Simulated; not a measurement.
# Cr4N2, a composed functional: a self-consistent calculation at fixed positions

Program: an electronic-structure code (development build), plane waves with its own PAW datasets. The cell is a known structure type with other elements put in, at an estimated volume. It was generated, and needn't be a real material.

## Input

Lengths are in Å, energies in eV and positions fractional. Keys for the starting density, mixing and convergence are left out.

```yaml
crystal:
  lattice:
    - [0.0, 3.955895, 0.0]
    - [3.955895, 0.0, 0.0]
    - [1.977947, 1.977947, -3.767519]
  atoms:
    - { symbol: Cr, position: [0.258, 0.258, 0.484], spin: 3.0 }
    - { symbol: Cr, position: [0.008, 0.508, 0.984], spin: -3.0 }
    - { symbol: Cr, position: [0.492, 0.992, 0.016], spin: 3.0 }
    - { symbol: Cr, position: [0.742, 0.742, 0.516], spin: -3.0 }
    - { symbol: "N", position: [0.0, 0.0, 0.0] }
    - { symbol: "N", position: [0.75, 0.25, 0.5] }
kpoints:
  mp_grid: { grid: [5, 5, 5], shift: [0, 0, 0] }
magnetization:
  spin_polarized: true
scf:
  occupations: { method: fermi_dirac }
hamiltonian:
  pseudopotentials: { kind: paw }
  xc: { preset: r2scan0, exx: 0.332 }
basis:
  ecutwfc: 500
```

## Result

- Free energy: -14293.2803 eV per cell, -2382.2134 eV per atom (its zero depends on the PAW datasets)
- Energy extrapolated to zero smearing: -14293.2803 eV per cell
- Valence electrons: 66
- k-points at the start of the run: 27
- Spin: collinear
- Total spin moment of the cell: about 0.0 μB

Electrons near each atom are the smooth valence density's integral over a sphere (radii in Å: Cr 1.40, N 1.02). The spheres may overlap, only waves up to 11 Å⁻¹ are summed, and the values aren't ionic charges. The spin moments are the program's own, from other spheres that don't overlap.

| Atom | Electrons | Spin moment, μB |
|---|---|---|
| Cr 1 | 14.15 | -2.67 |
| Cr 2 | 14.15 | 2.67 |
| Cr 3 | 14.15 | 2.67 |
| Cr 4 | 14.15 | -2.67 |
| N 5 | 5.37 | -0.04 |
| N 6 | 5.37 | 0.04 |

Long-wave Fourier components of the smooth valence density, as the integral over the cell of the density times exp(-iG·r), in electrons:

| h k l | d, Å | Re | Im |
|---|---|---|---|
| 0 1 0 | 3.502 | 2.76 | -2.76 |
| 0 1 1 | 3.502 | 2.76 | 2.76 |
| 1 0 0 | 3.502 | 2.76 | 2.76 |
| 1 0 1 | 3.502 | 2.76 | -2.76 |
| 1 1 0 | 2.246 | -24.6 | 0.00 |
| 1 1 2 | 2.246 | -24.6 | 0.00 |
| 1 -1 1 | 2.246 | -24.6 | 0.00 |
| 1 -1 -1 | 2.246 | -24.6 | 0.00 |
| 0 1 2 | 2.120 | 4.41 | -4.41 |
| 1 0 2 | 2.120 | 4.41 | 4.41 |
| 0 1 -1 | 2.120 | 4.41 | 4.41 |
| 1 0 -1 | 2.120 | 4.41 | -4.41 |
| 0 2 1 | 1.978 | 30.5 | 0.00 |
| 2 0 1 | 1.978 | 30.5 | 0.00 |

This state isn't known to be the ground state. A hybrid can settle in a wrong state on a partly filled d or f shell, so these values are doubtful.
